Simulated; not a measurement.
# S4Cu2Sc, r2SCAN: a self-consistent calculation at fixed positions

Program: an electronic-structure code (development build), plane waves with its own PAW datasets. The cell is a crystal's, with a point defect. It was generated, and needn't be a real material.

## Input

Lengths are in Å, energies in eV and positions fractional. Keys for the starting density, mixing and convergence are left out.

```yaml
crystal:
  lattice:
    - [5.569959, 3.156399, -0.00107]
    - [-1.875557, 3.189141, -0.00673]
    - [1.851823, 3.162745, 5.935517]
  atoms:
    - { symbol: S, position: [0.289036, 0.579304, 0.778669] }
    - { symbol: S, position: [0.76388, 0.158683, 0.768783] }
    - { symbol: S, position: [0.18416, 0.903579, 0.227472] }
    - { symbol: S, position: [0.725683, 0.400699, 0.249399] }
    - { symbol: Cu, position: [0.461383, 0.827684, 0.447859] }
    - { symbol: Cu, position: [0.978823, 0.30834, 0.425833] }
    - { symbol: Sc, position: [0.499305, 0.49169, 0.020211] }
kpoints:
  mp_grid: { grid: [3, 5, 3], shift: [0.5, 0.5, 0.0] }
magnetization:
  spin_polarized: false
scf:
  occupations: { method: fermi_dirac }
  lower_state_search: "off"
hamiltonian:
  pseudopotentials: { kind: paw }
  xc: r2scan
total_charge: 1
basis:
  ecutwfc: 500
```

## Result

- Free energy: -19036.4051 eV per cell, -2719.4864 eV per atom (its zero depends on the PAW datasets)
- Energy extrapolated to zero smearing: -19036.3008 eV per cell
- Valence electrons: 72
- k-points at the start of the run: 23
- Spin: not polarised

Electrons near each atom are the smooth valence density's integral over a sphere (radii in Å: S 1.32, Cu 1.40, Sc 1.40). The spheres may overlap, only waves up to 11 Å⁻¹ are summed, and the values aren't ionic charges.

| Atom | Electrons |
|---|---|
| S 1 | 5.22 |
| S 2 | 5.34 |
| S 3 | 5.30 |
| S 4 | 5.15 |
| Cu 5 | 18.64 |
| Cu 6 | 18.78 |
| Sc 7 | 9.53 |

Long-wave Fourier components of the smooth valence density, as its integral over the cell times exp(-iG·r), in electrons:

| h k l | d, Å | Re | Im |
|---|---|---|---|
| 0 0 1 | 5.939 | -21.0 | -14.6 |
| 1 0 0 | 5.636 | -8.13 | -1.38 |
| 1 0 1 | 5.634 | -8.31 | -2.07 |
| 0 1 0 | 3.536 | -6.35 | -2.37 |
| 0 1 1 | 3.528 | -9.79 | -0.27 |
| 1 0 -1 | 3.368 | -5.96 | 3.47 |
| 1 0 2 | 3.367 | -9.48 | 2.02 |
| 1 -1 0 | 3.225 | -15.4 | 23.0 |
| 2 0 1 | 3.201 | -20.6 | -22.0 |
| 1 1 1 | 3.181 | -3.93 | 29.1 |
| 0 0 2 | 2.970 | 16.4 | 19.5 |
| 1 -1 1 | 2.838 | 21.5 | -16.7 |
| 1 -1 -1 | 2.831 | 19.5 | -25.5 |
| 2 0 0 | 2.818 | 24.0 | 9.38 |

This state isn't known to be the ground state.
